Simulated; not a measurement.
# InKRb2F6, a composed functional: a self-consistent calculation at fixed positions

Program: an electronic-structure code (development build), plane waves with its own PAW datasets. The cell is strained, with displaced atoms. It was generated, and needn't be a real material.

## Input

Lengths are in Å, energies in eV and positions fractional. Keys for the starting density, mixing and convergence are left out.

```yaml
crystal:
  lattice:
    - [-0.065939, 4.477191, 4.330526]
    - [4.493562, 0.005912, 4.258676]
    - [4.562985, 4.474764, -0.063511]
  atoms:
    - { symbol: In, position: [0.029067, 0.01758, 0.982401] }
    - { symbol: K, position: [0.492243, 0.478841, 0.506684] }
    - { symbol: Rb, position: [0.31461, 0.231955, 0.217944] }
    - { symbol: Rb, position: [0.757137, 0.71804, 0.767985] }
    - { symbol: F, position: [0.234829, 0.188964, 0.808779] }
    - { symbol: F, position: [0.781826, 0.739809, 0.227424] }
    - { symbol: F, position: [0.804994, 0.17835, 0.252965] }
    - { symbol: F, position: [0.252662, 0.808508, 0.734737] }
    - { symbol: F, position: [0.162431, 0.821593, 0.238946] }
    - { symbol: F, position: [0.76232, 0.229558, 0.789869] }
kpoints:
  mp_grid: { grid: [4, 4, 4], shift: [0.0, 0.0, 0.5] }
magnetization:
  spin_polarized: false
scf:
  occupations: { method: fermi_dirac }
  lower_state_search: "off"
hamiltonian:
  pseudopotentials: { kind: paw }
  xc: { exchange: r2scan, correlation: pbe }
basis:
  ecutwfc: 500
```

## Result

- Free energy: -18576.4400 eV per cell, -1857.6440 eV per atom (its zero depends on the PAW datasets)
- Energy extrapolated to zero smearing: -18576.4400 eV per cell
- Valence electrons: 82
- k-points at the start of the run: 32
- Spin: not polarised

Electrons near each atom are the smooth valence density's integral over a sphere (radii in Å: In 1.40, K 1.40, Rb 1.40, F 0.96). The spheres may overlap, only waves up to 11 Å⁻¹ are summed, and the values aren't ionic charges.

| Atom | Electrons |
|---|---|
| In 1 | 13.25 |
| K 2 | 7.95 |
| Rb 3 | 7.46 |
| Rb 4 | 7.46 |
| F 5 | 7.03 |
| F 6 | 6.74 |
| F 7 | 6.80 |
| F 8 | 6.77 |
| F 9 | 6.89 |
| F 10 | 6.77 |

Long-wave Fourier components of the smooth valence density, as its integral over the cell times exp(-iG·r), in electrons:

| h k l | d, Å | Re | Im |
|---|---|---|---|
| 1 0 0 | 5.193 | 8.74 | -1.07 |
| 0 0 1 | 5.189 | 9.79 | 0.81 |
| 1 1 1 | 5.091 | 9.42 | -2.94 |
| 0 1 0 | 5.082 | 13.6 | -1.98 |
| 0 1 1 | 4.560 | 17.6 | -4.58 |
| 1 0 1 | 4.473 | 18.1 | -4.03 |
| 1 1 0 | 4.325 | 17.1 | -3.58 |
| 1 1 2 | 3.194 | 11.3 | 1.40 |
| 1 -1 0 | 3.192 | 14.4 | -9.05 |
| 1 0 -1 | 3.187 | 10.1 | 1.50 |
| 2 1 1 | 3.112 | 10.6 | -9.26 |
| 0 1 -1 | 3.106 | 11.3 | -2.54 |
| 1 2 1 | 3.091 | 12.0 | -4.15 |
| 0 1 2 | 2.755 | 1.28 | -0.41 |

This state isn't known to be the ground state.
